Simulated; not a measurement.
# In8Ag4, a composed functional: a self-consistent calculation at fixed positions

Program: an electronic-structure code (development build), plane waves with its own PAW datasets. The cell is strained, with displaced atoms. It was generated, and needn't be a real material.

## Input

Lengths are in Å, energies in eV and positions fractional. Keys for the starting density, mixing and convergence are left out.

```yaml
crystal:
  lattice:
    - [-6.600856, 0.008855, 5.311128]
    - [3.458892, -3.554984, 2.844163]
    - [3.531666, 3.709387, 2.944107]
  atoms:
    - { symbol: In, position: [0.416711, 0.951076, 0.245321] }
    - { symbol: In, position: [0.91317, 0.42585, 0.728488] }
    - { symbol: In, position: [0.323631, 0.524213, 0.798582] }
    - { symbol: In, position: [0.822392, 0.003193, 0.329742] }
    - { symbol: In, position: [0.057835, 0.57478, 0.264176] }
    - { symbol: In, position: [0.590867, 0.078482, 0.771968] }
    - { symbol: In, position: [0.171118, 0.99714, 0.666219] }
    - { symbol: In, position: [0.669151, 0.492163, 0.189565] }
    - { symbol: Ag, position: [0.126197, 0.124834, 0.110964] }
    - { symbol: Ag, position: [0.63271, 0.619886, 0.624033] }
    - { symbol: Ag, position: [0.369923, 0.378975, 0.368878] }
    - { symbol: Ag, position: [0.872093, 0.874087, 0.865623] }
kpoints:
  mp_grid: { grid: [2, 3, 3], shift: [0.0, 0.5, 0.5] }
magnetization:
  spin_polarized: false
scf:
  occupations: { method: fermi_dirac }
  lower_state_search: "off"
hamiltonian:
  pseudopotentials: { kind: paw }
  xc: { exchange: r2scan, correlation: pbe }
basis:
  ecutwfc: 500
```

## Result

- Free energy: -75306.3571 eV per cell, -6275.5298 eV per atom (its zero depends on the PAW datasets)
- Energy extrapolated to zero smearing: -75306.2891 eV per cell
- Valence electrons: 180
- k-points at the start of the run: 10
- Spin: not polarised

Electrons near each atom are the smooth valence density's integral over a sphere (radii in Å: In 1.40, Ag 1.40). The spheres may overlap, only waves up to 11 Å⁻¹ are summed, and the values aren't ionic charges.

| Atom | Electrons |
|---|---|
| In 1 | 11.38 |
| In 2 | 11.42 |
| In 3 | 11.36 |
| In 4 | 11.38 |
| In 5 | 11.37 |
| In 6 | 11.39 |
| In 7 | 11.38 |
| In 8 | 11.39 |
| Ag 9 | 18.14 |
| Ag 10 | 18.19 |
| Ag 11 | 18.14 |
| Ag 12 | 18.18 |

Long-wave Fourier components of the smooth valence density, as its integral over the cell times exp(-iG·r), in electrons:

| h k l | d, Å | Re | Im |
|---|---|---|---|
| 1 0 0 | 8.300 | 1.47 | 2.73 |
| 0 0 1 | 5.721 | -3.34 | 1.23 |
| 0 1 0 | 5.530 | -0.07 | -0.73 |
| 1 0 -1 | 5.005 | 39.6 | -2.31 |
| 1 -1 0 | 4.910 | 40.3 | -2.88 |
| 1 0 1 | 4.463 | 0.30 | 0.84 |
| 0 1 1 | 4.444 | 2.17 | -1.06 |
| 1 1 0 | 4.346 | -3.82 | 0.14 |
| 1 -1 -1 | 4.292 | 3.00 | 0.06 |
| 2 0 0 | 4.150 | -4.79 | 0.79 |
| 0 1 -1 | 3.631 | 32.9 | -1.68 |
| 1 1 1 | 3.627 | -0.38 | 3.15 |
| 2 0 -1 | 3.573 | 0.88 | 1.26 |
| 2 -1 0 | 3.551 | 0.50 | -1.11 |

This state isn't known to be the ground state.
